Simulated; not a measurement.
# La2H12, r2SCAN: a self-consistent calculation at fixed positions

Program: an electronic-structure code (development build), plane waves with its own PAW datasets. The cell is a known structure type with other elements put in, at an estimated volume. It was generated, and needn't be a real material.

## Input

Lengths are in Å, energies in eV and positions fractional. Keys for the starting density, mixing and convergence are left out.

```yaml
crystal:
  lattice:
    - [-5.85341, 0.0, 0.0]
    - [2.926705, 0.0, 5.655337]
    - [2.926705, 5.521345, 0.0]
  atoms:
    - { symbol: La, position: [0.625, 0.25, 0.25] }
    - { symbol: La, position: [0.375, 0.75, 0.75] }
    - { symbol: H, position: [0.66876, 0.5018, 0.88012] }
    - { symbol: H, position: [0.83304, 0.5018, 0.61988] }
    - { symbol: H, position: [0.78684, 0.9982, 0.61988] }
    - { symbol: H, position: [0.21136, 0.9982, 0.88012] }
    - { symbol: H, position: [0.33124, 0.4982, 0.11988] }
    - { symbol: H, position: [0.16696, 0.4982, 0.38012] }
    - { symbol: H, position: [0.21316, 0.0018, 0.38012] }
    - { symbol: H, position: [0.78864, 0.0018, 0.11988] }
    - { symbol: H, position: [0.9996, 0.9992, 0.25] }
    - { symbol: H, position: [0.2504, 0.5008, 0.25] }
    - { symbol: H, position: [0.0004, 0.0008, 0.75] }
    - { symbol: H, position: [0.7496, 0.4992, 0.75] }
kpoints:
  mp_grid: { grid: [4, 3, 3], shift: [0.0, 0.5, 0.5] }
magnetization:
  spin_polarized: false
scf:
  occupations: { method: methfessel_paxton, width: 0.0204 }
  lower_state_search: "off"
hamiltonian:
  pseudopotentials: { kind: paw }
  xc: r2scan
basis:
  ecutwfc: 500
```

## Result

- Free energy: -12718.9626 eV per cell, -908.4973 eV per atom (its zero depends on the PAW datasets)
- Energy extrapolated to zero smearing: -12718.9628 eV per cell
- Valence electrons: 34
- k-points at the start of the run: 19
- Spin: not polarised

Electrons near each atom are the smooth valence density's integral over a sphere (radii in Å: La 1.40, H 0.66). The spheres may overlap, only waves up to 11 Å⁻¹ are summed, and the values aren't ionic charges.

| Atom | Electrons |
|---|---|
| La 1 | 8.07 |
| La 2 | 8.07 |
| H 3 | 0.66 |
| H 4 | 0.66 |
| H 5 | 0.66 |
| H 6 | 0.66 |
| H 7 | 0.66 |
| H 8 | 0.66 |
| H 9 | 0.66 |
| H 10 | 0.66 |
| H 11 | 0.58 |
| H 12 | 0.58 |
| H 13 | 0.58 |
| H 14 | 0.58 |

Long-wave Fourier components of the smooth valence density, as its integral over the cell times exp(-iG·r), in electrons:

| h k l | d, Å | Re | Im |
|---|---|---|---|
| 1 0 0 | 4.703 | -7.22 | 0.00 |
| 1 0 -1 | 4.703 | -7.21 | 0.00 |
| 1 -1 0 | 4.703 | -7.21 | 0.00 |
| 1 -1 -1 | 4.703 | 7.20 | 0.00 |
| 0 1 1 | 3.951 | -11.4 | 0.00 |
| 0 1 -1 | 3.951 | 11.4 | 0.00 |
| 1 1 0 | 3.047 | 7.52 | 0.00 |
| 1 1 -1 | 3.047 | -7.51 | 0.00 |
| 1 -2 0 | 3.047 | 7.51 | 0.00 |
| 1 -2 -1 | 3.047 | 7.50 | 0.00 |
| 1 0 1 | 3.004 | 1.58 | 0.00 |
| 1 0 -2 | 3.004 | 1.59 | 0.00 |
| 1 -1 1 | 3.004 | -1.58 | 0.00 |
| 1 -1 -2 | 3.004 | 1.59 | 0.00 |

This state isn't known to be the ground state.
